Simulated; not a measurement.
# WOCl4, a composed functional: a self-consistent calculation at fixed positions

Program: an electronic-structure code (development build), plane waves with its own PAW datasets. The cell is a slab in vacuum. It was generated, and needn't be a real material.

## Input

Lengths are in Å, energies in eV and positions fractional. Keys for the starting density, mixing and convergence are left out.

```yaml
crystal:
  lattice:
    - [6.105896, 0.0, 0.0]
    - [1.809911, -8.207995, 0.0]
    - [0.0, 0.0, 19.0457374]
  atoms:
    - { symbol: W, position: [0.924956, 0.74822, 0.55370591] }
    - { symbol: O, position: [0.974342, 0.90999, 0.48315536] }
    - { symbol: Cl, position: [0.790271, 0.260605, 0.44629409] }
    - { symbol: Cl, position: [0.64282, 0.711926, 0.47776296] }
    - { symbol: Cl, position: [0.148157, 0.550867, 0.48251307] }
    - { symbol: Cl, position: [0.2678, 0.132489, 0.46365184] }
kpoints:
  mp_grid: { grid: [3, 3, 1], shift: [0.5, 0.5, 0.0] }
magnetization:
  spin_polarized: false
scf:
  occupations: { method: fermi_dirac }
  lower_state_search: "off"
hamiltonian:
  pseudopotentials: { kind: paw }
  xc:
    exchange: { pbe: { weight: 1.0, kappa: 0.476, mu: 0.2612 } }
    correlation: pbesol
efield:
  axis: 3
  dipole_correction: true
  amplitude: -0.187
basis:
  ecutwfc: 420
```

## Result

- Free energy: -15340.7715 eV per cell, -2556.7952 eV per atom (its zero depends on the PAW datasets)
- Energy extrapolated to zero smearing: -15340.6183 eV per cell
- Valence electrons: 48
- k-points at the start of the run: 5
- Spin: not polarised

Electrons near each atom are the smooth valence density's integral over a sphere (radii in Å: W 1.40, O 0.95, Cl 1.28). The spheres may overlap, only waves up to 11 Å⁻¹ are summed, and the values aren't ionic charges.

| Atom | Electrons |
|---|---|
| W 1 | 12.21 |
| O 2 | 5.34 |
| Cl 3 | 5.88 |
| Cl 4 | 6.11 |
| Cl 5 | 6.10 |
| Cl 6 | 5.88 |

Long-wave Fourier components of the smooth valence density, as the integral over the cell of the density times exp(-iG·r), in electrons:

| h k l | d, Å | Re | Im |
|---|---|---|---|
| 0 0 1 | 19.046 | -45.7 | -1.83 |
| 0 0 2 | 9.523 | 39.4 | 3.59 |
| 0 1 0 | 8.208 | 1.21 | 12.3 |
| 0 1 1 | 7.538 | -6.85 | -12.4 |
| 0 1 -1 | 7.538 | 4.54 | -11.3 |
| 0 0 3 | 6.349 | -30.7 | -5.13 |
| 0 1 2 | 6.217 | 11.1 | 11.7 |
| 0 1 -2 | 6.217 | -9.09 | 9.59 |
| 1 0 0 | 5.963 | 16.3 | 5.75 |
| 1 0 1 | 5.690 | -16.2 | -2.75 |
| 1 0 -1 | 5.690 | -14.5 | -7.64 |
| 1 1 0 | 5.410 | -5.32 | 9.04 |
| 1 1 1 | 5.204 | 1.00 | -10.7 |
| 1 1 -1 | 5.204 | 9.18 | -6.47 |

This state isn't known to be the ground state.
